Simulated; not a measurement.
# Br4Au3, PBE0: a self-consistent calculation at fixed positions

Program: an electronic-structure code (development build), plane waves with its own PAW datasets. The cell is a crystal's, with a point defect. It was generated, and needn't be a real material.

## Input

Lengths are in Å, energies in eV and positions fractional. Keys for the starting density, mixing and convergence are left out.

```yaml
crystal:
  lattice:
    - [4.125136, -0.005627, -0.000508]
    - [-0.005627, 4.172719, -0.002025]
    - [-0.001436, -0.005724, 11.766583]
  atoms:
    - { symbol: Br, position: [0.226787, 0.284871, 0.155962] }
    - { symbol: Br, position: [0.240346, 0.26871, 0.649468] }
    - { symbol: Br, position: [0.765387, 0.736667, 0.352336] }
    - { symbol: Br, position: [0.760115, 0.736147, 0.84496] }
    - { symbol: Au, position: [0.510146, 0.997012, 0.497733] }
    - { symbol: Au, position: [0.474347, 0.497416, 0.001732] }
    - { symbol: Au, position: [0.978678, 0.502095, 0.511831] }
kpoints:
  mp_grid: { grid: [3, 3, 1], shift: [0, 0, 0] }
magnetization:
  spin_polarized: false
scf:
  occupations: { method: fermi_dirac }
hamiltonian:
  pseudopotentials: { kind: paw }
  xc: pbe0
total_charge: -1
basis:
  ecutwfc: 420
```

## Result

The hybrid ran on the mesh above. Its free energy and density were then corrected to a 4×4×2 mesh, by adding the change that a PBE run showed between the two meshes.

- Free energy: -50581.3922 eV per cell, -7225.9132 eV per atom (its zero depends on the PAW datasets)
- Valence electrons: 86
- k-points at the start of the run: 5
- Spin: not polarised

Electrons near each atom are the smooth valence density's integral over a sphere (radii in Å: Br 1.40, Au 1.40). The spheres may overlap, only waves up to 11 Å⁻¹ are summed, and the values aren't ionic charges.

| Atom | Electrons |
|---|---|
| Br 1 | 6.33 |
| Br 2 | 6.54 |
| Br 3 | 6.48 |
| Br 4 | 6.21 |
| Au 5 | 18.12 |
| Au 6 | 18.02 |
| Au 7 | 18.31 |

Long-wave Fourier components of the smooth valence density, as its integral over the cell times exp(-iG·r), in electrons:

| h k l | d, Å | Re | Im |
|---|---|---|---|
| 0 0 1 | 11.767 | -18.5 | 0.93 |
| 0 0 2 | 5.883 | 42.1 | -2.27 |
| 0 1 0 | 4.173 | -16.9 | 0.35 |
| 1 0 0 | 4.125 | -12.9 | 0.56 |
| 0 1 -1 | 3.934 | -14.0 | 0.08 |
| 0 1 1 | 3.932 | -14.8 | -1.42 |
| 0 0 3 | 3.922 | -14.4 | 1.99 |
| 1 0 -1 | 3.893 | -13.0 | -6.02 |
| 1 0 1 | 3.893 | -14.2 | -4.02 |
| 0 1 -2 | 3.405 | 0.83 | -2.84 |
| 0 1 2 | 3.402 | -25.1 | 3.38 |
| 1 0 -2 | 3.378 | -0.59 | 2.67 |
| 1 0 2 | 3.377 | -26.0 | -1.56 |
| 0 0 4 | 2.942 | 25.6 | -3.11 |

This state isn't known to be the ground state.
